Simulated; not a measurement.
# As2O8Tb2, a composed functional: a self-consistent calculation at fixed positions

Program: an electronic-structure code (development build), plane waves with its own PAW datasets. The cell matches entry 2106429 of the Crystallography Open Database, at 0.984 times its volume per atom.

## Input

Lengths are in Å, energies in eV and positions fractional. Keys for the starting density, mixing and convergence are left out.

```yaml
crystal:
  lattice:
    - [-3.526319, 3.526319, 3.143348]
    - [3.526319, -3.526319, 3.143348]
    - [3.526319, 3.526319, -3.143348]
  atoms:
    - { symbol: As, position: [0.5, 0.5, 0.0] }
    - { symbol: As, position: [0.25, 0.75, 0.5] }
    - { symbol: O, position: [0.511, 0.33, 0.181] }
    - { symbol: O, position: [0.08, 0.399, 0.319] }
    - { symbol: O, position: [0.149, 0.33, 0.819] }
    - { symbol: O, position: [0.08, 0.761, 0.681] }
    - { symbol: O, position: [0.239, 0.92, 0.319] }
    - { symbol: O, position: [0.67, 0.489, 0.819] }
    - { symbol: O, position: [0.601, 0.92, 0.681] }
    - { symbol: O, position: [0.67, 0.851, 0.181] }
    - { symbol: Tb, position: [0.0, 0.0, 0.0] }
    - { symbol: Tb, position: [0.75, 0.25, 0.5] }
kpoints:
  mp_grid: { grid: [4, 4, 4], shift: [0.5, 0.5, 0.5] }
magnetization:
  spin_polarized: false
scf:
  occupations: { method: fermi_dirac }
  lower_state_search: "off"
hamiltonian:
  pseudopotentials: { kind: paw }
  xc: { exchange: { rpw86: 0.69, rpbe: 0.31 }, correlation: lyp }
basis:
  ecutwfc: 420
```

## Result

- Free energy: -34304.5034 eV per cell, -2858.7086 eV per atom (its zero depends on the PAW datasets)
- Energy extrapolated to zero smearing: -34303.8648 eV per cell
- Valence electrons: 116
- k-points at the start of the run: 11
- Spin: not polarised

Electrons near each atom are the smooth valence density's integral over a sphere (radii in Å: As 1.40, O 0.95, Tb 1.40). The spheres may overlap, only waves up to 11 Å⁻¹ are summed, and the values aren't ionic charges.

| Atom | Electrons |
|---|---|
| As 1 | 17.18 |
| As 2 | 17.18 |
| O 3 | 5.86 |
| O 4 | 5.86 |
| O 5 | 5.86 |
| O 6 | 5.86 |
| O 7 | 5.86 |
| O 8 | 5.86 |
| O 9 | 5.86 |
| O 10 | 5.86 |
| Tb 11 | 16.82 |
| Tb 12 | 16.82 |

Long-wave Fourier components of the smooth valence density, as its integral over the cell times exp(-iG·r), in electrons:

| h k l | d, Å | Re | Im |
|---|---|---|---|
| 1 0 -1 | 4.693 | 0.88 | -0.88 |
| 0 1 0 | 4.693 | 0.88 | -0.88 |
| 0 1 -1 | 4.693 | 0.88 | 0.88 |
| 1 0 0 | 4.693 | 0.88 | 0.88 |
| 1 -1 -1 | 3.526 | 54.0 | 0.00 |
| 1 -1 1 | 3.526 | 54.0 | 0.00 |
| 0 1 1 | 2.819 | -5.56 | -5.56 |
| 0 1 -2 | 2.819 | -5.56 | 5.56 |
| 1 0 1 | 2.819 | -5.56 | 5.56 |
| 1 0 -2 | 2.819 | -5.56 | -5.56 |
| 1 -2 0 | 2.819 | -5.56 | 5.56 |
| 1 -2 1 | 2.819 | -5.56 | -5.56 |
| 2 -1 0 | 2.819 | -5.56 | 5.56 |
| 2 -1 -1 | 2.819 | -5.56 | -5.56 |

A later search on this cell and these settings reached a state 51 meV per atom lower, so the state above isn't the ground state.
